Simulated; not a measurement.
# Se4Cr2K2, a composed functional: a self-consistent calculation at fixed positions

Program: an electronic-structure code (development build), plane waves with its own PAW datasets. The cell is disordered. It was generated, and needn't be a real material.

## Input

Lengths are in Å, energies in eV and positions fractional. Keys for the starting density, mixing and convergence are left out.

```yaml
crystal:
  lattice:
    - [5.924388, 1.070739, -1.112783]
    - [1.587375, 7.341591, 0.943101]
    - [-0.486276, 0.376857, 4.629939]
  atoms:
    - { symbol: Se, position: [0.510026, 0.684008, 0.489012] }
    - { symbol: Se, position: [0.209375, 0.545079, 0.18426] }
    - { symbol: Se, position: [0.58971, 0.799763, 0.005059] }
    - { symbol: Se, position: [0.928928, 0.052903, 0.686365] }
    - { symbol: Cr, position: [0.971111, 0.877963, 0.257537] }
    - { symbol: Cr, position: [0.996482, 0.535771, 0.618555] }
    - { symbol: K, position: [0.28683, 0.122905, 0.389662] }
    - { symbol: K, position: [0.580806, 0.313771, 0.937297] }
kpoints:
  mp_grid: { grid: [4, 3, 4], shift: [0.5, 0.5, 0.0] }
magnetization:
  spin_polarized: false
scf:
  occupations: { method: fermi_dirac }
  lower_state_search: "off"
hamiltonian:
  pseudopotentials: { kind: paw }
  xc:
    exchange: { pbe: { weight: 1.0, kappa: 0.542, mu: 0.1248 } }
    correlation: lyp
basis:
  ecutwfc: 420
```

## Result

- Free energy: -31379.4182 eV per cell, -3922.4273 eV per atom (its zero depends on the PAW datasets)
- Energy extrapolated to zero smearing: -31379.1979 eV per cell
- Valence electrons: 110
- k-points at the start of the run: 24
- Spin: not polarised

Electrons near each atom are the smooth valence density's integral over a sphere (radii in Å: Se 1.40, Cr 1.40, K 1.40). The spheres may overlap, only waves up to 11 Å⁻¹ are summed, and the values aren't ionic charges.

| Atom | Electrons |
|---|---|
| Se 1 | 15.04 |
| Se 2 | 15.09 |
| Se 3 | 14.97 |
| Se 4 | 14.99 |
| Cr 5 | 13.13 |
| Cr 6 | 12.99 |
| K 7 | 7.95 |
| K 8 | 7.94 |

Long-wave Fourier components of the smooth valence density, as its integral over the cell times exp(-iG·r), in electrons:

| h k l | d, Å | Re | Im |
|---|---|---|---|
| 0 1 0 | 6.759 | -2.26 | 25.8 |
| 1 1 0 | 5.458 | 3.23 | 6.50 |
| 1 0 0 | 5.356 | 6.58 | -0.18 |
| 0 0 1 | 4.290 | -7.71 | -6.40 |
| 0 1 1 | 4.251 | 15.0 | 3.11 |
| 1 0 -1 | 4.151 | 5.57 | 1.78 |
| 1 2 0 | 3.626 | 25.0 | -15.7 |
| 1 1 -1 | 3.589 | -15.2 | 8.72 |
| 1 -1 0 | 3.537 | 11.8 | 22.0 |
| 1 -1 -1 | 3.487 | -1.99 | 6.91 |
| 0 2 0 | 3.380 | 7.51 | -11.1 |
| 0 1 -1 | 3.209 | -10.9 | -3.84 |
| 1 1 1 | 3.192 | 8.98 | 13.3 |
| 0 2 1 | 3.160 | -2.67 | 29.6 |

This state isn't known to be the ground state.
